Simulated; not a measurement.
# Ho3Pb, r2SCAN: a self-consistent calculation at fixed positions

Program: an electronic-structure code (development build), plane waves with its own PAW datasets. The cell is a known structure type with other elements put in, at an estimated volume. It was generated, and needn't be a real material.

## Input

Lengths are in Å, energies in eV and positions fractional. Keys for the starting density, mixing and convergence are left out.

```yaml
crystal:
  lattice:
    - [0.0, 3.944327, 3.944327]
    - [3.944327, 0.0, 3.944327]
    - [3.944327, 3.944327, 0.0]
  atoms:
    - { symbol: Ho, position: [0.5, 0.5, 0.5] }
    - { symbol: Ho, position: [0.25, 0.25, 0.25] }
    - { symbol: Ho, position: [0.75, 0.75, 0.75] }
    - { symbol: Pb, position: [0.0, 0.0, 0.0] }
kpoints:
  mp_grid: { grid: [4, 4, 4], shift: [0.0, 0.0, 0.0] }
magnetization:
  spin_polarized: false
scf:
  occupations: { method: fermi_dirac }
  lower_state_search: standard
hamiltonian:
  pseudopotentials: { kind: paw }
  xc: r2scan
basis:
  ecutwfc: 500
```

## Result

- Free energy: -45905.8958 eV per cell, -11476.4740 eV per atom (its zero depends on the PAW datasets)
- Energy extrapolated to zero smearing: -45905.3248 eV per cell
- Valence electrons: 77
- k-points at the start of the run: 36 (the crystal's symmetry wasn't imposed)
- Spin: not polarised

Electrons near each atom are the smooth valence density's integral over a sphere (radii in Å: Ho 1.40, Pb 1.40). The spheres may overlap, only waves up to 11 Å⁻¹ are summed, and the values aren't ionic charges.

| Atom | Electrons |
|---|---|
| Ho 1 | 18.95 |
| Ho 2 | 18.90 |
| Ho 3 | 18.90 |
| Pb 4 | 12.07 |

Long-wave Fourier components of the smooth valence density, as its integral over the cell times exp(-iG·r), in electrons:

| h k l | d, Å | Re | Im |
|---|---|---|---|
| 0 0 1 | 4.554 | -6.34 | 0.00 |
| 0 1 0 | 4.554 | -6.34 | 0.00 |
| 1 0 0 | 4.554 | -6.34 | 0.00 |
| 1 1 1 | 4.554 | -6.34 | 0.00 |
| 0 1 1 | 3.944 | -6.26 | 0.00 |
| 1 0 1 | 3.944 | -6.26 | 0.00 |
| 1 1 0 | 3.944 | -6.26 | 0.00 |
| 0 1 -1 | 2.789 | 45.5 | 0.00 |
| 1 0 -1 | 2.789 | 45.5 | 0.00 |
| 1 1 2 | 2.789 | 45.5 | 0.00 |
| 1 -1 0 | 2.789 | 45.5 | 0.00 |
| 1 2 1 | 2.789 | 45.5 | 0.00 |
| 2 1 1 | 2.789 | 45.5 | 0.00 |
| 0 1 2 | 2.378 | -5.82 | 0.00 |

This state isn't known to be the ground state.
